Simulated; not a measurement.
# Ca4Si6Ag2, a composed functional: a self-consistent calculation at fixed positions

Program: an electronic-structure code (development build), plane waves with its own PAW datasets. The cell is strained, with displaced atoms. It was generated, and needn't be a real material.

## Input

Lengths are in Å, energies in eV and positions fractional. Keys for the starting density, mixing and convergence are left out.

```yaml
crystal:
  lattice:
    - [-4.237601, 7.554944, -0.065927]
    - [3.951032, -0.205186, 4.238769]
    - [3.785177, 7.293537, -0.182021]
  atoms:
    - { symbol: Ca, position: [0.265524, 0.539293, 0.734602] }
    - { symbol: Ca, position: [0.755347, 0.472211, 0.249177] }
    - { symbol: Ca, position: [0.243697, 0.505888, 0.267675] }
    - { symbol: Ca, position: [0.739692, 0.459908, 0.775087] }
    - { symbol: Si, position: [0.834162, 0.990935, 0.331082] }
    - { symbol: Si, position: [0.193866, 0.022319, 0.668354] }
    - { symbol: Si, position: [0.686002, 0.015129, 0.157282] }
    - { symbol: Si, position: [0.307954, 0.97861, 0.846663] }
    - { symbol: Si, position: [0.185711, 0.024959, 0.142006] }
    - { symbol: Si, position: [0.852101, 0.006212, 0.817992] }
    - { symbol: Ag, position: [0.631565, 0.934823, 0.683754] }
    - { symbol: Ag, position: [0.335892, 0.001489, 0.341289] }
kpoints:
  mp_grid: { grid: [3, 4, 4], shift: [0.0, 0.0, 0.5] }
magnetization:
  spin_polarized: false
scf:
  occupations: { method: fermi_dirac }
  lower_state_search: "off"
hamiltonian:
  pseudopotentials: { kind: paw }
  xc: { exchange: r2scan, correlation: pbe }
basis:
  ecutwfc: 500
```

## Result

- Free energy: -26333.3908 eV per cell, -2194.4492 eV per atom (its zero depends on the PAW datasets)
- Energy extrapolated to zero smearing: -26333.3516 eV per cell
- Valence electrons: 102
- k-points at the start of the run: 24
- Spin: not polarised

Electrons near each atom are the smooth valence density's integral over a sphere (radii in Å: Ca 1.40, Si 1.40, Ag 1.40). The spheres may overlap, only waves up to 11 Å⁻¹ are summed, and the values aren't ionic charges.

| Atom | Electrons |
|---|---|
| Ca 1 | 8.47 |
| Ca 2 | 8.44 |
| Ca 3 | 8.38 |
| Ca 4 | 8.38 |
| Si 5 | 3.58 |
| Si 6 | 3.67 |
| Si 7 | 3.50 |
| Si 8 | 3.73 |
| Si 9 | 3.50 |
| Si 10 | 3.38 |
| Ag 11 | 18.37 |
| Ag 12 | 18.36 |

Long-wave Fourier components of the smooth valence density, as its integral over the cell times exp(-iG·r), in electrons:

| h k l | d, Å | Re | Im |
|---|---|---|---|
| 1 0 1 | 7.409 | -10.4 | 0.53 |
| 1 0 0 | 5.563 | -17.5 | -2.61 |
| 1 -1 0 | 5.509 | -15.6 | 1.41 |
| 0 0 1 | 5.476 | -12.8 | 1.49 |
| 0 1 1 | 5.255 | -19.0 | -2.51 |
| 0 1 0 | 4.293 | 14.5 | 4.45 |
| 1 -1 -1 | 4.004 | 25.7 | -3.25 |
| 2 -1 1 | 3.889 | 24.8 | -2.87 |
| 2 0 1 | 3.843 | 24.4 | 3.31 |
| 1 -1 1 | 3.773 | -15.4 | 0.02 |
| 1 0 2 | 3.758 | 24.1 | -1.74 |
| 2 0 2 | 3.705 | 2.79 | -3.26 |
| 1 1 1 | 3.659 | -3.40 | -0.51 |
| 1 1 2 | 3.630 | 20.4 | 4.52 |

This state isn't known to be the ground state.
